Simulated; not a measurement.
# Na5SCoO2, r2SCAN: a self-consistent calculation at fixed positions

Program: an electronic-structure code (development build), plane waves with its own PAW datasets. The cell is disordered. It was generated, and needn't be a real material.

## Input

Lengths are in Å, energies in eV and positions fractional. Keys for the starting density, mixing and convergence are left out.

```yaml
crystal:
  lattice:
    - [5.050134, -0.079368, -1.030224]
    - [-1.370065, 5.605121, 1.521425]
    - [-1.163764, 0.516913, 6.44889]
  atoms:
    - { symbol: Na, position: [0.742566, 0.711719, 0.552449] }
    - { symbol: S, position: [0.643361, 0.272617, 0.875665] }
    - { symbol: Na, position: [0.711937, 0.500743, 0.160522] }
    - { symbol: Na, position: [0.179718, 0.442187, 0.595497] }
    - { symbol: Na, position: [0.96793, 0.993024, 0.903632] }
    - { symbol: Na, position: [0.348393, 0.942137, 0.666201] }
    - { symbol: Co, position: [0.2774, 0.644254, 0.177801] }
    - { symbol: O, position: [0.21892, 0.304884, 0.10095] }
    - { symbol: O, position: [0.289885, 0.002839, 0.272957] }
kpoints:
  mp_grid: { grid: [4, 4, 3], shift: [0.0, 0.0, 0.5] }
magnetization:
  spin_polarized: false
scf:
  occupations: { method: fermi_dirac, width: 0.0226 }
  lower_state_search: "off"
hamiltonian:
  pseudopotentials: { kind: paw }
  xc: r2scan
basis:
  ecutwfc: 500
```

## Result

- Free energy: -14611.3374 eV per cell, -1623.4819 eV per atom (its zero depends on the PAW datasets)
- Energy extrapolated to zero smearing: -14611.3343 eV per cell
- Valence electrons: 80
- k-points at the start of the run: 26
- Spin: not polarised

Electrons near each atom are the smooth valence density's integral over a sphere (radii in Å: Na 1.40, S 1.32, Co 1.39, O 0.95). The spheres may overlap, only waves up to 11 Å⁻¹ are summed, and the values aren't ionic charges.

| Atom | Electrons |
|---|---|
| Na 1 | 8.31 |
| S 2 | 5.26 |
| Na 3 | 8.41 |
| Na 4 | 8.36 |
| Na 5 | 8.42 |
| Na 6 | 8.36 |
| Co 7 | 16.21 |
| O 8 | 5.40 |
| O 9 | 5.39 |

Long-wave Fourier components of the smooth valence density, as its integral over the cell times exp(-iG·r), in electrons:

| h k l | d, Å | Re | Im |
|---|---|---|---|
| 0 0 1 | 5.844 | 6.91 | -7.67 |
| 0 1 0 | 5.466 | -8.44 | 9.92 |
| 0 1 1 | 4.733 | 6.89 | 7.87 |
| 1 0 0 | 4.710 | -1.64 | -18.3 |
| 1 0 -1 | 4.354 | 14.6 | -5.24 |
| 1 -1 -1 | 4.296 | -0.35 | -4.67 |
| 1 -1 0 | 3.934 | 0.45 | 1.03 |
| 0 1 -1 | 3.517 | -6.58 | -21.4 |
| 1 1 0 | 3.288 | 3.50 | -4.78 |
| 1 0 1 | 3.228 | -6.07 | 3.72 |
| 1 -1 -2 | 3.126 | 8.59 | -1.38 |
| 0 1 2 | 2.957 | 8.70 | 17.9 |
| 0 0 2 | 2.922 | -6.83 | -25.5 |
| 1 1 -1 | 2.908 | 22.0 | 12.2 |

This state isn't known to be the ground state.
